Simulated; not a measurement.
# Bi4Mn4O12, PBE: a self-consistent calculation at fixed positions

Program: an electronic-structure code (development build), plane waves with its own PAW datasets. The cell is a known structure type with other elements put in, at an estimated volume. It was generated, and needn't be a real material.

## Input

Lengths are in Å, energies in eV and positions fractional. Keys for the starting density, mixing and convergence are left out.

```yaml
crystal:
  lattice:
    - [5.59525826, 0.0, 0.0]
    - [-2.79762963, 4.84563724, 0.0]
    - [-5.59525926, 3.23041886, 9.26235312]
  atoms:
    - { symbol: Bi, position: [0.0, 0.0, 0.0] }
    - { symbol: Bi, position: [0.0, 0.0, 0.5] }
    - { symbol: Bi, position: [0.5, 0.5, 0.25] }
    - { symbol: Bi, position: [0.5, 0.5, 0.75] }
    - { symbol: Mn, position: [0.2205, 0.7795, 0.33075] }
    - { symbol: Mn, position: [0.2205, 0.7795, 0.83075] }
    - { symbol: Mn, position: [0.7205, 0.2795, 0.08075] }
    - { symbol: Mn, position: [0.7205, 0.2795, 0.58075] }
    - { symbol: O, position: [0.3974, 0.067, 0.4274] }
    - { symbol: O, position: [0.3974, 0.067, 0.9274] }
    - { symbol: O, position: [0.933, 0.4756, 0.4274] }
    - { symbol: O, position: [0.933, 0.4756, 0.9274] }
    - { symbol: O, position: [0.5244, 0.6026, 0.4274] }
    - { symbol: O, position: [0.5244, 0.6026, 0.9274] }
    - { symbol: O, position: [0.433, 0.1026, 0.1774] }
    - { symbol: O, position: [0.433, 0.1026, 0.6774] }
    - { symbol: O, position: [0.0244, 0.567, 0.1774] }
    - { symbol: O, position: [0.0244, 0.567, 0.6774] }
    - { symbol: O, position: [0.8974, 0.9756, 0.1774] }
    - { symbol: O, position: [0.8974, 0.9756, 0.6774] }
kpoints:
  mp_grid: { grid: [4, 4, 2], shift: [0.0, 0.0, 0.5] }
magnetization:
  spin_polarized: true
scf:
  occupations: { method: fermi_dirac }
hamiltonian:
  pseudopotentials: { kind: paw }
  xc: pbe
basis:
  ecutwfc: 420
```

## Result

- Free energy: -71989.1178 eV per cell, -3599.4559 eV per atom (its zero depends on the PAW datasets)
- Energy extrapolated to zero smearing: -71989.0601 eV per cell
- Valence electrons: 192
- k-points at the start of the run: 16 (the crystal's symmetry wasn't imposed)
- Spin: collinear
- Total spin moment of the cell: about 16.0 μB

Electrons near each atom are the smooth valence density's integral over a sphere (radii in Å: Bi 1.40, Mn 1.40, O 0.95). The spheres may overlap, only waves up to 11 Å⁻¹ are summed, and the values aren't ionic charges. The spin moments are the program's own, from other spheres that don't overlap.

| Atom | Electrons | Spin moment, μB |
|---|---|---|
| Bi 1 | 12.66 | 0.01 |
| Bi 2 | 12.66 | 0.01 |
| Bi 3 | 12.66 | 0.01 |
| Bi 4 | 12.66 | 0.01 |
| Mn 5 | 14.87 | 3.26 |
| Mn 6 | 14.87 | 3.26 |
| Mn 7 | 14.87 | 3.26 |
| Mn 8 | 14.87 | 3.26 |
| O 9 | 5.67 | 0.04 |
| O 10 | 5.67 | 0.04 |
| O 11 | 5.67 | 0.04 |
| O 12 | 5.67 | 0.04 |
| O 13 | 5.67 | 0.04 |
| O 14 | 5.67 | 0.04 |
| O 15 | 5.67 | 0.04 |
| O 16 | 5.67 | 0.04 |
| O 17 | 5.67 | 0.04 |
| O 18 | 5.67 | 0.04 |
| O 19 | 5.67 | 0.04 |
| O 20 | 5.67 | 0.04 |

Long-wave Fourier components of the smooth valence density, as the integral over the cell of the density times exp(-iG·r), in electrons:

| h k l | d, Å | Re | Im |
|---|---|---|---|
| 1 -1 0 | 3.974 | -15.8 | -30.7 |
| 1 0 -2 | 3.974 | -15.8 | 30.7 |
| 0 1 2 | 3.974 | -15.8 | -30.7 |
| 0 1 -2 | 2.823 | 49.8 | -14.6 |
| 1 -1 -4 | 2.823 | 49.8 | -14.6 |
| 1 0 2 | 2.823 | 49.8 | 14.6 |
| 1 -2 -2 | 2.798 | 49.2 | 0.00 |
| 1 1 0 | 2.798 | 49.2 | 0.00 |
| 2 -1 -2 | 2.798 | 49.2 | 0.00 |
| 1 -2 0 | 2.395 | 17.6 | -13.5 |
| 1 1 -2 | 2.395 | -17.6 | -13.5 |
| 2 -1 -4 | 2.395 | 17.6 | 13.5 |
| 2 -1 0 | 2.395 | -17.6 | 13.5 |
| 1 -2 -4 | 2.395 | -17.6 | -13.5 |

This state isn't known to be the ground state.
